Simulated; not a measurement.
# Br4Yb4S4, a composed functional: a self-consistent calculation at fixed positions

Program: an electronic-structure code (development build), plane waves with its own PAW datasets. The cell is a known structure type with other elements put in, at an estimated volume. It was generated, and needn't be a real material.

## Input

Lengths are in Å, energies in eV and positions fractional. Keys for the starting density, mixing and convergence are left out.

```yaml
crystal:
  lattice:
    - [6.73042152, 0.0, 0.0]
    - [-1.08064943, 6.61361847, 0.0]
    - [0.0, 0.0, 6.83709972]
  atoms:
    - { symbol: Br, position: [0.0847, 0.2872, 0.116] }
    - { symbol: Br, position: [0.9153, 0.2128, 0.616] }
    - { symbol: Br, position: [0.9153, 0.7128, 0.884] }
    - { symbol: Br, position: [0.0847, 0.7872, 0.384] }
    - { symbol: Yb, position: [0.3177, 0.2106, 0.4647] }
    - { symbol: Yb, position: [0.6823, 0.2894, 0.9647] }
    - { symbol: Yb, position: [0.6823, 0.7894, 0.5353] }
    - { symbol: Yb, position: [0.3177, 0.7106, 0.0353] }
    - { symbol: S, position: [0.5543, 0.0083, 0.2396] }
    - { symbol: S, position: [0.4457, 0.4917, 0.7396] }
    - { symbol: S, position: [0.4457, 0.9917, 0.7604] }
    - { symbol: S, position: [0.5543, 0.5083, 0.2604] }
kpoints:
  mp_grid: { grid: [3, 3, 3], shift: [0.5, 0.0, 0.5] }
magnetization:
  spin_polarized: false
scf:
  occupations: { method: fermi_dirac }
  lower_state_search: "off"
hamiltonian:
  pseudopotentials: { kind: paw }
  xc: { exchange: { rpw86: 0.13, rpbe: 0.87 }, correlation: pbesol }
total_charge: 2
basis:
  ecutwfc: 420
```

## Result

- Free energy: -70184.2438 eV per cell, -5848.6870 eV per atom (its zero depends on the PAW datasets)
- Energy extrapolated to zero smearing: -70183.7814 eV per cell
- Valence electrons: 146
- k-points at the start of the run: 10
- Spin: not polarised

Electrons near each atom are the smooth valence density's integral over a sphere (radii in Å: Br 1.40, Yb 1.40, S 1.32). The spheres may overlap, only waves up to 11 Å⁻¹ are summed, and the values aren't ionic charges.

| Atom | Electrons |
|---|---|
| Br 1 | 6.01 |
| Br 2 | 6.01 |
| Br 3 | 6.01 |
| Br 4 | 6.01 |
| Yb 5 | 21.87 |
| Yb 6 | 21.87 |
| Yb 7 | 21.87 |
| Yb 8 | 21.87 |
| S 9 | 5.26 |
| S 10 | 5.26 |
| S 11 | 5.26 |
| S 12 | 5.26 |

Long-wave Fourier components of the smooth valence density, as its integral over the cell times exp(-iG·r), in electrons:

| h k l | d, Å | Re | Im |
|---|---|---|---|
| 1 0 0 | 6.642 | -34.7 | 0.00 |
| 1 0 1 | 4.764 | -16.8 | 0.00 |
| 1 0 -1 | 4.764 | 16.8 | 0.00 |
| 0 1 1 | 4.754 | -21.3 | 0.00 |
| 0 1 -1 | 4.754 | -21.3 | 0.00 |
| 1 -1 1 | 4.097 | -54.8 | 0.00 |
| 1 -1 -1 | 4.097 | -54.8 | 0.00 |
| 1 1 1 | 3.670 | 60.6 | 0.00 |
| 1 1 -1 | 3.670 | 60.6 | 0.00 |
| 0 0 2 | 3.418 | 52.0 | 0.00 |
| 2 0 0 | 3.321 | -29.2 | 0.00 |
| 0 2 0 | 3.307 | -60.2 | 0.00 |
| 1 -2 0 | 3.171 | 29.9 | 0.00 |
| 1 0 2 | 3.040 | -13.4 | 0.00 |

This state isn't known to be the ground state.
